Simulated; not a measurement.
# NaSn2As2, PBE: a self-consistent calculation at fixed positions

Program: an electronic-structure code (development build), plane waves with its own PAW datasets. The cell is strained, with displaced atoms. It was generated, and needn't be a real material.

## Input

Lengths are in Å, energies in eV and positions fractional. Keys for the starting density, mixing and convergence are left out.

```yaml
crystal:
  lattice:
    - [3.961771, 0.01411, 0.051423]
    - [-1.968666, 3.541675, -0.028286]
    - [-1.858798, 1.16903, 8.990814]
  atoms:
    - { symbol: Na, position: [0.968258, 0.987886, 0.99485] }
    - { symbol: Sn, position: [0.229509, 0.788178, 0.633813] }
    - { symbol: Sn, position: [0.798829, 0.234259, 0.365914] }
    - { symbol: As, position: [0.408671, 0.60879, 0.214624] }
    - { symbol: As, position: [0.582671, 0.386075, 0.766747] }
kpoints:
  mp_grid: { grid: [5, 5, 2], shift: [0.0, 0.5, 0.0] }
magnetization:
  spin_polarized: false
scf:
  occupations: { method: fermi_dirac, width: 0.0577 }
  lower_state_search: "off"
hamiltonian:
  pseudopotentials: { kind: paw }
  xc: pbe
basis:
  ecutwfc: 420
```

## Result

- Free energy: -23248.1973 eV per cell, -4649.6395 eV per atom (its zero depends on the PAW datasets)
- Energy extrapolated to zero smearing: -23248.1858 eV per cell
- Valence electrons: 67
- k-points at the start of the run: 26
- Spin: not polarised

Electrons near each atom are the smooth valence density's integral over a sphere (radii in Å: Na 1.40, Sn 1.40, As 1.40). The spheres may overlap, only waves up to 11 Å⁻¹ are summed, and the values aren't ionic charges.

| Atom | Electrons |
|---|---|
| Na 1 | 8.25 |
| Sn 2 | 12.29 |
| Sn 3 | 12.22 |
| As 4 | 14.07 |
| As 5 | 14.15 |

Long-wave Fourier components of the smooth valence density, as the integral over the cell of the density times exp(-iG·r), in electrons:

| h k l | d, Å | Re | Im |
|---|---|---|---|
| 0 0 1 | 9.015 | -4.13 | 0.51 |
| 0 0 2 | 4.508 | -18.0 | -2.24 |
| 0 1 0 | 3.519 | -6.91 | 0.04 |
| 1 0 0 | 3.450 | -8.03 | 0.54 |
| 0 1 1 | 3.431 | 2.81 | 2.62 |
| 1 -1 -1 | 3.411 | -6.28 | 1.43 |
| 1 -1 0 | 3.360 | -2.74 | 1.22 |
| 1 0 -1 | 3.342 | -0.55 | 2.29 |
| 0 1 -1 | 3.144 | 1.43 | 0.23 |
| 1 0 1 | 3.115 | 2.86 | -0.46 |
| 1 -1 -2 | 3.043 | 2.22 | 1.55 |
| 0 0 3 | 3.005 | 10.4 | -0.97 |
| 0 1 2 | 2.965 | 40.4 | 2.34 |
| 1 -1 1 | 2.939 | 40.5 | 2.12 |

This state isn't known to be the ground state.
